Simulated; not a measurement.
# K2F6RhNa, a composed functional: a self-consistent calculation at fixed positions

Program: an electronic-structure code (development build), plane waves with its own PAW datasets. The cell is disordered. It was generated, and needn't be a real material.

## Input

Lengths are in Å, energies in eV and positions fractional. Keys for the starting density, mixing and convergence are left out.

```yaml
crystal:
  lattice:
    - [4.65669, 1.935885, -1.072763]
    - [-3.929158, 3.654352, 1.265892]
    - [0.245174, -0.563012, 6.238178]
  atoms:
    - { symbol: K, position: [0.966102, 0.639869, 0.951507] }
    - { symbol: K, position: [0.026438, 0.16727, 0.558098] }
    - { symbol: F, position: [0.696356, 0.702881, 0.238423] }
    - { symbol: F, position: [0.568342, 0.530445, 0.461462] }
    - { symbol: F, position: [0.046076, 0.835423, 0.320353] }
    - { symbol: F, position: [0.37771, 0.29923, 0.279609] }
    - { symbol: F, position: [0.149141, 0.257102, 0.047176] }
    - { symbol: F, position: [0.409453, 0.301237, 0.909553] }
    - { symbol: Rh, position: [0.379927, 0.779634, 0.554631] }
    - { symbol: Na, position: [0.641935, 0.011177, 0.964325] }
kpoints:
  mp_grid: { grid: [4, 4, 3], shift: [0.5, 0.0, 0.0] }
magnetization:
  spin_polarized: false
scf:
  occupations: { method: fermi_dirac }
  lower_state_search: "off"
hamiltonian:
  pseudopotentials: { kind: paw }
  xc:
    exchange: { pbe: { weight: 1.0, kappa: 1.102, mu: 0.1369 } }
    correlation: lyp
basis:
  ecutwfc: 420
```

## Result

- Free energy: -15651.6417 eV per cell, -1565.1642 eV per atom (its zero depends on the PAW datasets)
- Energy extrapolated to zero smearing: -15651.4882 eV per cell
- Valence electrons: 86
- k-points at the start of the run: 24
- Spin: not polarised

Electrons near each atom are the smooth valence density's integral over a sphere (radii in Å: K 1.40, F 0.96, Rh 1.40, Na 1.40). The spheres may overlap, only waves up to 11 Å⁻¹ are summed, and the values aren't ionic charges.

| Atom | Electrons |
|---|---|
| K 1 | 7.87 |
| K 2 | 7.90 |
| F 3 | 6.71 |
| F 4 | 6.66 |
| F 5 | 6.66 |
| F 6 | 6.61 |
| F 7 | 6.67 |
| F 8 | 6.67 |
| Rh 9 | 15.95 |
| Na 10 | 8.37 |

Long-wave Fourier components of the smooth valence density, as its integral over the cell times exp(-iG·r), in electrons:

| h k l | d, Å | Re | Im |
|---|---|---|---|
| 0 0 1 | 6.125 | -4.14 | -7.17 |
| 0 1 0 | 4.936 | 0.23 | 6.85 |
| 1 0 0 | 4.563 | -9.67 | -9.27 |
| 1 -1 0 | 4.421 | 14.1 | 2.51 |
| 1 -1 -1 | 3.999 | 9.12 | 10.1 |
| 1 0 -1 | 3.979 | 4.30 | 9.95 |
| 0 1 1 | 3.955 | 3.82 | -11.9 |
| 0 1 -1 | 3.740 | -1.83 | -18.5 |
| 1 0 1 | 3.406 | 8.77 | 5.57 |
| 1 -1 1 | 3.277 | -7.95 | -21.2 |
| 0 0 2 | 3.062 | 20.3 | 5.28 |
| 1 1 0 | 2.806 | -4.47 | -0.39 |
| 1 -1 -2 | 2.804 | -27.3 | 8.09 |
| 1 0 -2 | 2.756 | 1.57 | -0.92 |

This state isn't known to be the ground state.
